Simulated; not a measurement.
# Pd2Co2O4, PBE +U: a self-consistent calculation at fixed positions

Program: an electronic-structure code (development build), plane waves with its own PAW datasets. The cell matches entry 4515175 of the Crystallography Open Database, at 1.038 times its volume per atom.

## Input

Lengths are in Å, energies in eV and positions fractional. Keys for the starting density, mixing and convergence are left out.

```yaml
crystal:
  lattice:
    - [1.44034318, 0.83158176, 6.03475947]
    - [-1.44034318, 0.83158176, 6.03475947]
    - [0.0, -3.32632702, 12.06951895]
  atoms:
    - { symbol: Pd, position: [0.0, 0.0, 0.0] }
    - { symbol: Pd, position: [0.0, 0.0, 0.5] }
    - { symbol: Co, position: [0.5, 0.5, 0.25] }
    - { symbol: Co, position: [0.5, 0.5, 0.75] }
    - { symbol: O, position: [0.11215, 0.11215, 0.056075] }
    - { symbol: O, position: [0.11215, 0.11215, 0.556075] }
    - { symbol: O, position: [0.88785, 0.88785, 0.443925] }
    - { symbol: O, position: [0.88785, 0.88785, 0.943925] }
kpoints:
  mp_grid: { grid: [7, 7, 4], shift: [0.5, 0.5, 0.0] }
magnetization:
  spin_polarized: true
scf:
  occupations: { method: gaussian, width: 0.0448 }
hamiltonian:
  pseudopotentials: { kind: paw }
  xc: pbe
  hubbard:
    projectors: all-electron-ortho-atomic
    sites: [{ species: Co, l: d, u: 6.49, j: 0.71 }]
basis:
  ecutwfc: 420
```

## Result

- Free energy: -26458.7211 eV per cell, -3307.3401 eV per atom (its zero depends on the PAW datasets)
- Energy extrapolated to zero smearing: -26458.7196 eV per cell
- Valence electrons: 94
- k-points at the start of the run: 99 (the crystal's symmetry wasn't imposed)
- Spin: collinear, with every site's spin moment under 0.01 μB

Electrons near each atom are the smooth valence density's integral over a sphere (radii in Å: Pd 1.40, Co 1.39, O 0.95). The spheres may overlap, only waves up to 11 Å⁻¹ are summed, and the values aren't ionic charges.

| Atom | Electrons |
|---|---|
| Pd 1 | 17.27 |
| Pd 2 | 17.27 |
| Co 3 | 17.60 |
| Co 4 | 17.60 |
| O 5 | 5.71 |
| O 6 | 5.71 |
| O 7 | 5.71 |
| O 8 | 5.71 |

Long-wave Fourier components of the smooth valence density, as its integral over the cell times exp(-iG·r), in electrons:

| h k l | d, Å | Re | Im |
|---|---|---|---|
| 1 1 2 | 6.035 | -10.6 | 0.00 |
| 2 2 4 | 3.017 | 40.1 | 0.00 |
| 0 1 0 | 2.471 | 8.52 | 0.00 |
| 1 0 0 | 2.471 | 8.52 | 0.00 |
| 0 0 2 | 2.471 | 8.51 | 0.00 |
| 0 1 2 | 2.405 | 43.0 | 0.00 |
| 1 0 2 | 2.405 | 43.0 | 0.00 |
| 1 1 0 | 2.405 | 43.0 | 0.00 |
| 1 2 2 | 2.185 | 24.5 | 0.00 |
| 2 1 2 | 2.185 | 24.5 | 0.00 |
| 1 1 4 | 2.185 | 24.5 | 0.00 |
| 1 2 4 | 2.054 | -15.6 | 0.00 |
| 2 1 4 | 2.054 | -15.6 | 0.00 |
| 2 2 2 | 2.054 | -15.6 | 0.00 |

This state isn't known to be the ground state.
